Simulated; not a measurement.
# Co5Gd, PBE +U: a self-consistent calculation at fixed positions

Program: an electronic-structure code (development build), plane waves with its own PAW datasets. The cell matches entry 1540134 of the Crystallography Open Database, at 1.041 times its volume per atom.

## Input

Lengths are in Å, energies in eV and positions fractional. Keys for the starting density, mixing and convergence are left out.

```yaml
crystal:
  lattice:
    - [5.02961371, 0.0, 0.0]
    - [-2.51480685, 4.35576911, 0.0]
    - [0.0, 0.0, 4.02632586]
  atoms:
    - { symbol: Co, position: [0.5, 0.0, 0.5], spin: 3.0 }
    - { symbol: Co, position: [0.5, 0.5, 0.5], spin: 3.0 }
    - { symbol: Co, position: [0.0, 0.5, 0.5], spin: 3.0 }
    - { symbol: Co, position: [0.3333, 0.6667, 0.0], spin: 3.0 }
    - { symbol: Co, position: [0.6666, 0.3333, 0.0], spin: 3.0 }
    - { symbol: Gd, position: [0.0, 0.0, 0.0], spin: 7.0 }
kpoints:
  mp_grid: { grid: [4, 4, 5], shift: [0.0, 0.0, 0.5] }
magnetization:
  spin_polarized: true
scf:
  occupations: { method: fermi_dirac, width: 0.0149 }
hamiltonian:
  pseudopotentials: { kind: paw }
  xc: pbe
  hubbard:
    projectors: all-electron-ortho-atomic
    sites:
      - { species: Co, l: d, u_eff: 2.32 }
      - { species: Gd, l: f, u_eff: 3.99 }
basis:
  ecutwfc: 420
```

## Result

- Free energy: -34955.8302 eV per cell, -5825.9717 eV per atom (its zero depends on the PAW datasets)
- Energy extrapolated to zero smearing: -34955.8293 eV per cell
- Valence electrons: 103
- k-points at the start of the run: 42 (the crystal's symmetry wasn't imposed)
- Spin: collinear
- Total spin moment of the cell: about -0.4 μB

Electrons near each atom are the smooth valence density's integral over a sphere (radii in Å: Co 1.39, Gd 1.40). The spheres may overlap, only waves up to 11 Å⁻¹ are summed, and the values aren't ionic charges. The spin moments are the program's own, from other spheres that don't overlap.

| Atom | Electrons | Spin moment, μB |
|---|---|---|
| Co 1 | 16.81 | -1.77 |
| Co 2 | 16.81 | -1.78 |
| Co 3 | 16.81 | -1.76 |
| Co 4 | 16.78 | -1.70 |
| Co 5 | 16.78 | -1.70 |
| Gd 6 | 15.75 | 7.29 |

Long-wave Fourier components of the smooth valence density, as its integral over the cell times exp(-iG·r), in electrons:

| h k l | d, Å | Re | Im |
|---|---|---|---|
| 1 0 0 | 4.356 | -15.8 | 0.00 |
| 1 -1 0 | 4.356 | -15.8 | 0.00 |
| 0 1 0 | 4.356 | -15.8 | 0.00 |
| 0 0 1 | 4.026 | -1.31 | 0.00 |
| 1 0 1 | 2.957 | 10.3 | 0.00 |
| 1 0 -1 | 2.957 | 10.3 | 0.00 |
| 1 -1 1 | 2.957 | 10.3 | 0.00 |
| 1 -1 -1 | 2.957 | 10.3 | 0.00 |
| 0 1 1 | 2.957 | 10.3 | 0.00 |
| 0 1 -1 | 2.957 | 10.3 | 0.00 |
| 2 -1 0 | 2.515 | 20.0 | 0.01 |
| 1 1 0 | 2.515 | 20.1 | 0.01 |
| 1 -2 0 | 2.515 | 20.1 | 0.01 |
| 2 0 0 | 2.178 | 27.8 | -0.01 |

This state isn't known to be the ground state.
